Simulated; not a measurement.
# TmRu2Ge2, PBE: a self-consistent calculation at fixed positions

Program: an electronic-structure code (development build), plane waves with its own PAW datasets. The cell is strained, with displaced atoms. It was generated, and needn't be a real material.

## Input

Lengths are in Å, energies in eV and positions fractional. Keys for the starting density, mixing and convergence are left out.

```yaml
crystal:
  lattice:
    - [0.046923, 4.108639, 0.040767]
    - [4.002764, 0.046923, 0.008199]
    - [2.015286, 2.030257, -4.735905]
  atoms:
    - { symbol: Tm, position: [0.990086, 0.002372, 0.00126] }
    - { symbol: Ru, position: [0.753203, 0.256289, 0.509179] }
    - { symbol: Ru, position: [0.246871, 0.743637, 0.499354] }
    - { symbol: Ge, position: [0.370374, 0.397611, 0.263306] }
    - { symbol: Ge, position: [0.626634, 0.635452, 0.742848] }
kpoints:
  mp_grid: { grid: [5, 5, 4], shift: [0.0, 0.0, 0.0] }
magnetization:
  spin_polarized: true
scf:
  occupations: { method: fermi_dirac, width: 0.0729 }
hamiltonian:
  pseudopotentials: { kind: paw }
  xc: pbe
basis:
  ecutwfc: 420
```

## Result

- Free energy: -33260.4748 eV per cell, -6652.0950 eV per atom (its zero depends on the PAW datasets)
- Energy extrapolated to zero smearing: -33260.3908 eV per cell
- Valence electrons: 83
- k-points at the start of the run: 51
- Spin: collinear
- Total spin moment of the cell: about 1.5 μB

Electrons near each atom are the smooth valence density's integral over a sphere (radii in Å: Tm 1.40, Ru 1.40, Ge 1.40). The spheres may overlap, only waves up to 11 Å⁻¹ are summed, and the values aren't ionic charges. The spin moments are the program's own, from other spheres that don't overlap.

| Atom | Electrons | Spin moment, μB |
|---|---|---|
| Tm 1 | 20.92 | 1.45 |
| Ru 2 | 15.67 | 0.02 |
| Ru 3 | 15.72 | 0.02 |
| Ge 4 | 13.97 | 0.00 |
| Ge 5 | 13.94 | 0.00 |

Long-wave Fourier components of the smooth valence density, as its integral over the cell times exp(-iG·r), in electrons:

| h k l | d, Å | Re | Im |
|---|---|---|---|
| 0 0 1 | 4.760 | -8.28 | 0.58 |
| 1 0 0 | 3.799 | 3.04 | 0.96 |
| 1 0 1 | 3.744 | 1.78 | 1.14 |
| 0 1 0 | 3.694 | 0.88 | 1.38 |
| 0 1 1 | 3.684 | 5.65 | 1.23 |
| 1 1 1 | 2.900 | 15.5 | -1.05 |
| 1 -1 0 | 2.834 | 15.4 | 3.32 |
| 1 0 -1 | 2.535 | 27.6 | 1.38 |
| 1 1 0 | 2.495 | 30.1 | 0.64 |
| 0 1 -1 | 2.491 | 26.5 | -1.15 |
| 1 0 2 | 2.487 | 28.6 | 0.18 |
| 0 1 2 | 2.482 | 26.1 | -2.33 |
| 1 1 2 | 2.458 | 26.8 | -0.05 |
| 1 -1 -1 | 2.447 | 27.1 | 1.28 |

This state isn't known to be the ground state. An open f shell has many self-consistent states, and a run often ends in a higher one.
